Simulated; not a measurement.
# Tl2Os2, r2SCAN with spin-orbit coupling: a self-consistent calculation at fixed positions

Program: an electronic-structure code (development build), plane waves with its own PAW datasets. The cell is a known structure type with other elements put in, then strained and with its atoms displaced. It was generated, and needn't be a real material.

## Input

Lengths are in Å, energies in eV and positions fractional. Keys for the starting density, mixing and convergence are left out.

```yaml
crystal:
  lattice:
    - [4.505233, 0.044284, 0.016549]
    - [-2.214265, 3.87593, -0.017668]
    - [0.020695, -0.013565, 5.660441]
  atoms:
    - { symbol: Tl, position: [0.357856, 0.665313, 0.260126] }
    - { symbol: Tl, position: [0.723756, 0.384476, 0.737999] }
    - { symbol: Os, position: [0.957049, 0.011803, 0.993308] }
    - { symbol: Os, position: [0.989402, 0.964441, 0.509258] }
kpoints:
  mp_grid: { grid: [5, 5, 3], shift: [0.0, 0.0, 0.0] }
magnetization:
  noncollinear: true
  spin_orbit: true
scf:
  occupations: { method: fermi_dirac, width: 0.0636 }
hamiltonian:
  pseudopotentials: { kind: paw_fr }
  xc: r2scan
basis:
  ecutwfc: 500
```

## Result

- Free energy: -45591.5258 eV per cell, -11397.8814 eV per atom (its zero depends on the PAW datasets)
- Energy extrapolated to zero smearing: -45591.4877 eV per cell
- Valence electrons: 58
- k-points at the start of the run: 38
- Spin: spinor wavefunctions, with every site's spin moment under 0.01 μB

Electrons near each atom are the smooth valence density's integral over a sphere (radii in Å: Tl 1.40, Os 1.40). The spheres may overlap, only waves up to 11 Å⁻¹ are summed, and the values aren't ionic charges.

| Atom | Electrons |
|---|---|
| Tl 1 | 11.33 |
| Tl 2 | 11.41 |
| Os 3 | 14.51 |
| Os 4 | 14.58 |

Long-wave Fourier components of the smooth valence density, as its integral over the cell times exp(-iG·r), in electrons:

| h k l | d, Å | Re | Im |
|---|---|---|---|
| 0 0 1 | 5.660 | -1.47 | 1.35 |
| 1 0 0 | 3.934 | 15.3 | 5.65 |
| 0 1 0 | 3.897 | 11.3 | 3.43 |
| 1 -1 0 | 3.867 | 13.9 | 2.82 |
| 1 0 1 | 3.236 | -13.2 | 6.19 |
| 1 0 -1 | 3.224 | 13.2 | -2.65 |
| 0 1 -1 | 3.217 | -10.3 | -2.15 |
| 1 -1 1 | 3.206 | 13.0 | 4.47 |
| 0 1 1 | 3.203 | 12.0 | -3.71 |
| 1 -1 -1 | 3.180 | -12.9 | 5.16 |
| 0 0 2 | 2.830 | 4.06 | -0.43 |
| 1 0 2 | 2.302 | 17.6 | 0.75 |
| 0 1 -2 | 2.295 | 19.5 | -0.07 |
| 1 -1 2 | 2.293 | 15.1 | 0.60 |

A later search on this cell and these settings reached a lower state, so the state above isn't the ground state.
